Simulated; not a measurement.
# TlCa, PBE: a self-consistent calculation at fixed positions

Program: an electronic-structure code (development build), plane waves with its own PAW datasets. The cell is a known structure type with other elements put in, then strained and with its atoms displaced. It was generated, and needn't be a real material.

## Input

Lengths are in Å, energies in eV and positions fractional. Keys for the starting density, mixing and convergence are left out.

```yaml
crystal:
  lattice:
    - [3.626815, 0.062436, 0.019709]
    - [0.062436, 3.774007, 0.004056]
    - [0.019709, 0.004056, 3.732013]
  atoms:
    - { symbol: Tl, position: [0.454164, 0.492, 0.53864] }
    - { symbol: Ca, position: [0.061055, 0.027892, 0.014713] }
kpoints:
  mp_grid: { grid: [5, 5, 5], shift: [0.5, 0.0, 0.5] }
magnetization:
  spin_polarized: false
scf:
  occupations: { method: fermi_dirac }
  lower_state_search: "off"
hamiltonian:
  pseudopotentials: { kind: paw }
  xc: pbe
basis:
  ecutwfc: 420
```

## Result

- Free energy: -13261.4861 eV per cell, -6630.7431 eV per atom (its zero depends on the PAW datasets)
- Energy extrapolated to zero smearing: -13261.4720 eV per cell
- Valence electrons: 23
- k-points at the start of the run: 63
- Spin: not polarised

Electrons near each atom are the smooth valence density's integral over a sphere (radii in Å: Tl 1.40, Ca 1.40). The spheres may overlap, only waves up to 11 Å⁻¹ are summed, and the values aren't ionic charges.

| Atom | Electrons |
|---|---|
| Tl 1 | 11.44 |
| Ca 2 | 8.55 |

Long-wave Fourier components of the smooth valence density, as its integral over the cell times exp(-iG·r), in electrons:

| h k l | d, Å | Re | Im |
|---|---|---|---|
| 0 1 0 | 3.772 | -2.05 | -1.59 |
| 0 0 1 | 3.732 | -1.67 | 1.44 |
| 1 0 0 | 3.625 | -1.96 | -4.80 |
| 1 1 0 | 2.659 | 9.86 | -0.67 |
| 0 1 1 | 2.655 | 10.6 | -2.46 |
| 0 1 -1 | 2.651 | 10.6 | 1.30 |
| 1 0 1 | 2.614 | 10.2 | -2.00 |
| 1 0 -1 | 2.587 | 9.60 | 1.50 |
| 1 -1 0 | 2.571 | 10.3 | 0.34 |
| 1 1 1 | 2.175 | -1.06 | -2.91 |
| 1 1 -1 | 2.156 | 0.06 | -4.18 |
| 1 -1 1 | 2.123 | -0.37 | -1.16 |
| 1 -1 -1 | 2.111 | 0.27 | -2.37 |
| 0 2 0 | 1.886 | 6.42 | -0.78 |

This state isn't known to be the ground state.
